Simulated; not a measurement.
# F5Co2Na5, r2SCAN: a self-consistent calculation at fixed positions

Program: an electronic-structure code (development build), plane waves with its own PAW datasets. The cell is a known structure type with other elements put in, then strained and with its atoms displaced. It was generated, and needn't be a real material.

## Input

Lengths are in Å, energies in eV and positions fractional. Keys for the starting density, mixing and convergence are left out.

```yaml
crystal:
  lattice:
    - [0.114759, -0.095004, 5.763748]
    - [4.382887, -4.552779, 3.036112]
    - [3.947446, 4.232097, -2.867349]
  atoms:
    - { symbol: F, position: [0.057091, 0.322936, 0.358258] }
    - { symbol: F, position: [0.33816, 0.657567, 0.319541] }
    - { symbol: F, position: [0.971656, 0.7044, 0.702836] }
    - { symbol: F, position: [0.654101, 0.317637, 0.672759] }
    - { symbol: Co, position: [0.762206, 0.518361, 0.528358] }
    - { symbol: Co, position: [0.268551, 0.464154, 0.506158] }
    - { symbol: F, position: [0.464802, 0.00797, 0.007817] }
    - { symbol: Na, position: [0.897459, 0.011287, 0.982384] }
    - { symbol: Na, position: [0.543659, 0.96416, 0.333716] }
    - { symbol: Na, position: [0.516275, 0.582879, 0.034056] }
    - { symbol: Na, position: [0.110834, 0.005722, 0.534129] }
    - { symbol: Na, position: [0.149711, 0.397594, 0.038238] }
kpoints:
  mp_grid: { grid: [4, 3, 3], shift: [0.0, 0.0, 0.0] }
magnetization:
  spin_polarized: false
scf:
  occupations: { method: gaussian, width: 0.0726 }
  lower_state_search: "off"
hamiltonian:
  pseudopotentials: { kind: paw }
  xc: r2scan
basis:
  ecutwfc: 500
```

## Result

- Free energy: -21754.1076 eV per cell, -1812.8423 eV per atom (its zero depends on the PAW datasets)
- Energy extrapolated to zero smearing: -21754.0964 eV per cell
- Valence electrons: 114
- k-points at the start of the run: 19
- Spin: not polarised

Electrons near each atom are the smooth valence density's integral over a sphere (radii in Å: F 0.96, Co 1.39, Na 1.40). The spheres may overlap, only waves up to 11 Å⁻¹ are summed, and the values aren't ionic charges.

| Atom | Electrons |
|---|---|
| F 1 | 6.79 |
| F 2 | 6.71 |
| F 3 | 6.70 |
| F 4 | 6.72 |
| Co 5 | 16.38 |
| Co 6 | 17.12 |
| F 7 | 6.69 |
| Na 8 | 8.17 |
| Na 9 | 8.42 |
| Na 10 | 8.25 |
| Na 11 | 8.17 |
| Na 12 | 8.24 |

Long-wave Fourier components of the smooth valence density, as its integral over the cell times exp(-iG·r), in electrons:

| h k l | d, Å | Re | Im |
|---|---|---|---|
| 0 1 0 | 6.234 | -24.9 | -1.93 |
| 0 0 1 | 5.787 | -24.3 | -3.85 |
| 1 1 -1 | 4.865 | 6.98 | -3.58 |
| 1 1 0 | 4.820 | -2.47 | -1.03 |
| 1 0 0 | 4.731 | -0.17 | -6.24 |
| 1 0 -1 | 4.650 | 6.23 | -7.84 |
| 0 1 -1 | 4.334 | 23.2 | 4.88 |
| 0 1 1 | 4.154 | 24.4 | -1.50 |
| 1 2 -1 | 3.338 | -18.8 | 7.85 |
| 1 2 0 | 3.281 | -0.16 | 6.05 |
| 1 -1 0 | 3.198 | 3.71 | 11.1 |
| 1 1 -2 | 3.144 | -0.40 | 0.66 |
| 1 -1 -1 | 3.136 | -24.1 | 7.88 |
| 1 0 1 | 3.118 | -18.2 | 11.7 |

This state isn't known to be the ground state.
